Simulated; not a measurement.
# YOsIrSi2, PBE: a self-consistent calculation at fixed positions

Program: an electronic-structure code (development build), plane waves with its own PAW datasets. The cell is a crystal's, with a point defect. It was generated, and needn't be a real material.

## Input

Lengths are in Å, energies in eV and positions fractional. Keys for the starting density, mixing and convergence are left out.

```yaml
crystal:
  lattice:
    - [-0.001841, 4.109013, -0.013692]
    - [4.113766, -0.001841, -0.018984]
    - [2.078206, 2.069628, -4.901367]
  atoms:
    - { symbol: "Y", position: [0.005178, 0.008503, 0.99613] }
    - { symbol: Os, position: [0.687344, 0.253955, 0.504045] }
    - { symbol: Ir, position: [0.265032, 0.760649, 0.511999] }
    - { symbol: Si, position: [0.420601, 0.39272, 0.241685] }
    - { symbol: Si, position: [0.57832, 0.614016, 0.795973] }
kpoints:
  mp_grid: { grid: [5, 5, 4], shift: [0.5, 0.5, 0.0] }
magnetization:
  spin_polarized: false
scf:
  occupations: { method: fermi_dirac }
  lower_state_search: "off"
hamiltonian:
  pseudopotentials: { kind: paw }
  xc: pbe
basis:
  ecutwfc: 420
```

## Result

- Free energy: -28442.8298 eV per cell, -5688.5660 eV per atom (its zero depends on the PAW datasets)
- Energy extrapolated to zero smearing: -28442.7899 eV per cell
- Valence electrons: 52
- k-points at the start of the run: 51
- Spin: not polarised

Electrons near each atom are the smooth valence density's integral over a sphere (radii in Å: Y 1.40, Os 1.40, Ir 1.40, Si 1.40). The spheres may overlap, only waves up to 11 Å⁻¹ are summed, and the values aren't ionic charges.

| Atom | Electrons |
|---|---|
| Y 1 | 8.92 |
| Os 2 | 15.22 |
| Ir 3 | 16.24 |
| Si 4 | 4.50 |
| Si 5 | 4.04 |

Long-wave Fourier components of the smooth valence density, as its integral over the cell times exp(-iG·r), in electrons:

| h k l | d, Å | Re | Im |
|---|---|---|---|
| 0 0 1 | 4.885 | -17.7 | 1.44 |
| 0 1 1 | 3.804 | 2.72 | -0.58 |
| 1 0 1 | 3.797 | 10.5 | 1.70 |
| 0 1 0 | 3.779 | 4.34 | 0.57 |
| 1 0 0 | 3.779 | -2.03 | -1.94 |
| 1 -1 0 | 2.909 | -10.7 | -3.24 |
| 1 1 1 | 2.906 | -10.7 | -1.35 |
| 0 1 2 | 2.565 | 6.13 | 0.42 |
| 1 0 2 | 2.560 | 0.46 | -1.14 |
| 1 0 -1 | 2.544 | 7.77 | 1.21 |
| 0 1 -1 | 2.542 | 4.87 | -1.05 |
| 1 1 2 | 2.510 | 18.7 | -0.29 |
| 1 -1 -1 | 2.501 | 19.2 | 3.61 |
| 1 -1 1 | 2.497 | 18.7 | 2.18 |

This state isn't known to be the ground state.
